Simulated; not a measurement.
# InC4O4, r2SCAN: a self-consistent calculation at fixed positions

Program: an electronic-structure code (development build), plane waves with its own PAW datasets. The system is an isolated atom, molecule or cluster in a periodic box.

## Input

Lengths are in Å, energies in eV and positions fractional. Keys for the starting density, mixing and convergence are left out.

```yaml
crystal:
  lattice:
    - [13.554015, 0.0, 0.0]
    - [0.0, 13.554015, 0.0]
    - [0.0, 0.0, 13.554015]
  atoms:
    - { symbol: In, position: [0.5, 0.5, 0.5] }
    - { symbol: C, position: [0.587073703, 0.587073703, 0.587073703] }
    - { symbol: O, position: [0.636059395, 0.636059395, 0.636059395] }
    - { symbol: C, position: [0.587073703, 0.412926297, 0.412926297] }
    - { symbol: O, position: [0.636059395, 0.363940605, 0.363940605] }
    - { symbol: C, position: [0.412926297, 0.587073703, 0.412926297] }
    - { symbol: O, position: [0.363940605, 0.636059395, 0.363940605] }
    - { symbol: C, position: [0.412926297, 0.412926297, 0.587073703] }
    - { symbol: O, position: [0.363940605, 0.363940605, 0.636059395] }
kpoints:
  mp_grid: { grid: [1, 1, 1], shift: [0.0, 0.0, 0.0] }
magnetization:
  spin_polarized: false
scf:
  occupations: { method: fermi_dirac }
  lower_state_search: "off"
hamiltonian:
  pseudopotentials: { kind: paw }
  xc: r2scan
total_charge: 1
basis:
  ecutwfc: 500
```

## Result

- Free energy: -8875.3657 eV per cell, -986.1517 eV per atom (its zero depends on the PAW datasets)
- Energy extrapolated to zero smearing: -8875.1730 eV per cell
- Valence electrons: 52
- k-points at the start of the run: 1
- Spin: not polarised

Electrons near each atom are the smooth valence density's integral over a sphere (radii in Å: In 1.40, C 1.06, O 0.95). The spheres may overlap, only waves up to 11 Å⁻¹ are summed, and the values aren't ionic charges.

| Atom | Electrons |
|---|---|
| In 1 | 12.03 |
| C 2 | 4.83 |
| O 3 | 5.94 |
| C 4 | 4.83 |
| O 5 | 5.94 |
| C 6 | 4.83 |
| O 7 | 5.94 |
| C 8 | 4.83 |
| O 9 | 5.94 |

Long-wave Fourier components of the smooth valence density, as its integral over the cell times exp(-iG·r), in electrons:

| h k l | d, Å | Re | Im |
|---|---|---|---|
| 0 0 1 | 13.554 | -40.5 | 0.00 |
| 0 1 0 | 13.554 | -40.5 | 0.00 |
| 1 0 0 | 13.554 | -40.5 | 0.00 |
| 0 1 1 | 9.584 | 32.5 | 0.00 |
| 0 1 -1 | 9.584 | 32.5 | 0.00 |
| 1 0 1 | 9.584 | 32.5 | 0.00 |
| 1 0 -1 | 9.584 | 32.5 | 0.00 |
| 1 1 0 | 9.584 | 32.5 | 0.00 |
| 1 -1 0 | 9.584 | 32.5 | 0.00 |
| 1 1 1 | 7.825 | -26.8 | -11.8 |
| 1 1 -1 | 7.825 | -26.8 | 11.8 |
| 1 -1 1 | 7.825 | -26.8 | 11.8 |
| 1 -1 -1 | 7.825 | -26.8 | -11.8 |
| 0 0 2 | 6.777 | 14.4 | 0.00 |

This state isn't known to be the ground state.
